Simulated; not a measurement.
# S4Cu5, a composed functional: a self-consistent calculation at fixed positions

Program: an electronic-structure code (development build), plane waves with its own PAW datasets. The system is an isolated atom, molecule or cluster in a periodic box.

## Input

Lengths are in Å, energies in eV and positions fractional. Keys for the starting density, mixing and convergence are left out.

```yaml
crystal:
  lattice:
    - [13.583994, 0.0, 0.0]
    - [0.0, 12.850265, 0.0]
    - [0.0, 0.0, 13.563265]
  atoms:
    - { symbol: S, position: [0.528652982, 0.635041099, 0.621667905] }
    - { symbol: Cu, position: [0.654754076, 0.50869423, 0.632617283] }
    - { symbol: S, position: [0.622796877, 0.364958901, 0.525404298] }
    - { symbol: S, position: [0.495033057, 0.554638315, 0.34577358] }
    - { symbol: Cu, position: [0.624965391, 0.430592226, 0.365822057] }
    - { symbol: Cu, position: [0.499921002, 0.493069261, 0.507741335] }
    - { symbol: Cu, position: [0.383129468, 0.54942271, 0.65422642] }
    - { symbol: S, position: [0.347271146, 0.409025082, 0.549614017] }
    - { symbol: Cu, position: [0.345245924, 0.474557044, 0.392642254] }
kpoints:
  mp_grid: { grid: [1, 1, 1], shift: [0.0, 0.0, 0.0] }
magnetization:
  spin_polarized: false
scf:
  occupations: { method: methfessel_paxton, width: 0.1213 }
  lower_state_search: "off"
hamiltonian:
  pseudopotentials: { kind: paw }
  xc: { exchange: r2scan, correlation: pbesol }
basis:
  ecutwfc: 500
```

## Result

- Free energy: -36807.0810 eV per cell, -4089.6757 eV per atom (its zero depends on the PAW datasets)
- Energy extrapolated to zero smearing: -36807.0585 eV per cell
- Valence electrons: 119
- k-points at the start of the run: 1
- Spin: not polarised

Electrons near each atom are the smooth valence density's integral over a sphere (radii in Å: S 1.32, Cu 1.40). The spheres may overlap, only waves up to 11 Å⁻¹ are summed, and the values aren't ionic charges.

| Atom | Electrons |
|---|---|
| S 1 | 5.23 |
| Cu 2 | 18.17 |
| S 3 | 5.23 |
| S 4 | 5.23 |
| Cu 5 | 18.19 |
| Cu 6 | 18.61 |
| Cu 7 | 18.26 |
| S 8 | 5.24 |
| Cu 9 | 18.26 |

Long-wave Fourier components of the smooth valence density, as its integral over the cell times exp(-iG·r), in electrons:

| h k l | d, Å | Re | Im |
|---|---|---|---|
| 1 0 0 | 13.584 | -86.0 | 0.83 |
| 0 0 1 | 13.563 | -87.7 | 6.50 |
| 0 1 0 | 12.850 | -108 | -6.10 |
| 1 0 1 | 9.598 | 63.1 | -4.59 |
| 1 0 -1 | 9.598 | 65.0 | 4.32 |
| 1 1 0 | 9.335 | 83.5 | 2.44 |
| 1 -1 0 | 9.335 | 72.1 | -1.24 |
| 0 1 1 | 9.328 | 66.9 | 2.03 |
| 0 1 -1 | 9.328 | 91.9 | 12.7 |
| 1 1 1 | 7.690 | -50.4 | -2.08 |
| 1 1 -1 | 7.690 | -72.2 | -6.99 |
| 1 -1 1 | 7.690 | -61.8 | 6.79 |
| 1 -1 -1 | 7.690 | -47.6 | -1.91 |
| 2 0 0 | 6.792 | 15.5 | -1.94 |

This state isn't known to be the ground state.
